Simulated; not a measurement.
# SrFeO2, r2SCAN: a self-consistent calculation at fixed positions

Program: an electronic-structure code (development build), plane waves with its own PAW datasets. The cell is a slab in vacuum. It was generated, and needn't be a real material.

## Input

Lengths are in Å, energies in eV and positions fractional. Keys for the starting density, mixing and convergence are left out.

```yaml
crystal:
  lattice:
    - [3.474546, 0.0, 0.0]
    - [-0.009924, -3.966071, 0.0]
    - [0.0, 0.0, 14.009658]
  atoms:
    - { symbol: Sr, position: [0.48836, 0.488998, 0.190968] }
    - { symbol: Fe, position: [0.036182, 0.029707, 0.076618] }
    - { symbol: O, position: [0.031524, 0.032331, 0.214834] }
    - { symbol: O, position: [0.918952, 0.515152, 0.084026] }
kpoints:
  mp_grid: { grid: [5, 5, 1], shift: [0.0, 0.5, 0.0] }
magnetization:
  spin_polarized: true
scf:
  occupations: { method: gaussian, width: 0.0705 }
hamiltonian:
  pseudopotentials: { kind: paw }
  xc: r2scan
basis:
  ecutwfc: 500
```

## Result

- Free energy: -9179.1283 eV per cell, -2294.7821 eV per atom (its zero depends on the PAW datasets)
- Energy extrapolated to zero smearing: -9179.1283 eV per cell
- Valence electrons: 38
- k-points at the start of the run: 13
- Spin: collinear
- Total spin moment of the cell: about 4.0 μB

Electrons near each atom are the smooth valence density's integral over a sphere (radii in Å: Sr 1.40, Fe 1.40, O 0.95). The spheres may overlap, only waves up to 11 Å⁻¹ are summed, and the values aren't ionic charges. The spin moments are the program's own, from other spheres that don't overlap.

| Atom | Electrons | Spin moment, μB |
|---|---|---|
| Sr 1 | 8.29 | 0.00 |
| Fe 2 | 15.48 | 3.19 |
| O 3 | 5.64 | 0.26 |
| O 4 | 5.73 | 0.10 |

Long-wave Fourier components of the smooth valence density, as its integral over the cell times exp(-iG·r), in electrons:

| h k l | d, Å | Re | Im |
|---|---|---|---|
| 0 0 1 | 14.010 | 23.8 | -25.0 |
| 0 0 2 | 7.005 | -0.19 | -25.4 |
| 0 0 3 | 4.670 | -8.04 | -11.5 |
| 0 1 0 | 3.966 | 6.40 | -3.38 |
| 0 1 1 | 3.816 | 3.12 | -4.72 |
| 0 1 -1 | 3.816 | 7.64 | 0.66 |
| 0 0 4 | 3.502 | -3.13 | -6.28 |
| 1 0 0 | 3.474 | 15.5 | -1.67 |
| 0 1 2 | 3.451 | 1.70 | -3.74 |
| 0 1 -2 | 3.451 | 5.97 | 4.01 |
| 1 0 1 | 3.372 | 11.7 | -7.96 |
| 1 0 -1 | 3.372 | 14.4 | 6.69 |
| 1 0 2 | 3.113 | 6.98 | -10.5 |
| 1 0 -2 | 3.113 | 8.53 | 12.1 |

This state isn't known to be the ground state.
